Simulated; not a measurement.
# NaOCN, a composed functional: a self-consistent calculation at fixed positions

Program: an electronic-structure code (development build), plane waves with its own PAW datasets. The cell is strained, with displaced atoms. It was generated, and needn't be a real material.

## Input

Lengths are in Å, energies in eV and positions fractional. Keys for the starting density, mixing and convergence are left out.

```yaml
crystal:
  lattice:
    - [1.141867, -3.323402, -0.009564]
    - [0.007968, 1.857054, -2.980649]
    - [4.187062, 3.338036, 0.004406]
  atoms:
    - { symbol: Na, position: [0.492602, 0.49602, 0.482277] }
    - { symbol: O, position: [0.919222, 0.085724, 0.748781] }
    - { symbol: C, position: [0.976298, 0.015891, 0.96705] }
    - { symbol: "N", position: [0.116955, 0.919997, 0.24173] }
kpoints:
  mp_grid: { grid: [4, 4, 2], shift: [0, 0, 0] }
magnetization:
  spin_polarized: false
scf:
  occupations: { method: gaussian, width: 0.0131 }
hamiltonian:
  pseudopotentials: { kind: paw }
  xc: { exchange: pbe, correlation: pbe, exx: { coeff: 0.171 } }
basis:
  ecutwfc: 420
```

## Result

The hybrid ran on the mesh above. Its free energy and density were then corrected to a 6×6×4 mesh, by adding the change that a PBE run showed between the two meshes.

- Free energy: -2688.0328 eV per cell, -672.0082 eV per atom (its zero depends on the PAW datasets)
- Valence electrons: 24
- k-points at the start of the run: 20
- Spin: not polarised

Electrons near each atom are the smooth valence density's integral over a sphere (radii in Å: Na 1.40, O 0.95, C 1.06, N 1.02). The spheres may overlap, only waves up to 11 Å⁻¹ are summed, and the values aren't ionic charges.

| Atom | Electrons |
|---|---|
| Na 1 | 8.44 |
| O 2 | 6.26 |
| C 3 | 5.69 |
| N 4 | 5.00 |

Long-wave Fourier components of the smooth valence density, as its integral over the cell times exp(-iG·r), in electrons:

| h k l | d, Å | Re | Im |
|---|---|---|---|
| 0 0 1 | 4.942 | -4.59 | 0.46 |
| 0 1 0 | 2.985 | 2.24 | -1.01 |
| 1 0 0 | 2.982 | 1.84 | -0.14 |
| 1 -1 -1 | 2.982 | 2.57 | -0.62 |
| 1 0 -1 | 2.828 | 12.8 | -2.01 |
| 0 1 1 | 2.818 | 12.2 | 2.03 |
| 1 -1 0 | 2.805 | 11.6 | 1.24 |
| 0 0 2 | 2.471 | 0.74 | 1.51 |
| 1 -1 -2 | 2.358 | 4.83 | -2.08 |
| 0 1 -1 | 2.355 | 4.30 | -1.76 |
| 1 0 1 | 2.346 | 3.80 | 2.61 |
| 1 0 -2 | 2.134 | -8.74 | 0.71 |
| 0 1 2 | 2.124 | -8.93 | -0.57 |
| 1 -1 1 | 2.115 | -9.34 | 0.62 |

This state isn't known to be the ground state.
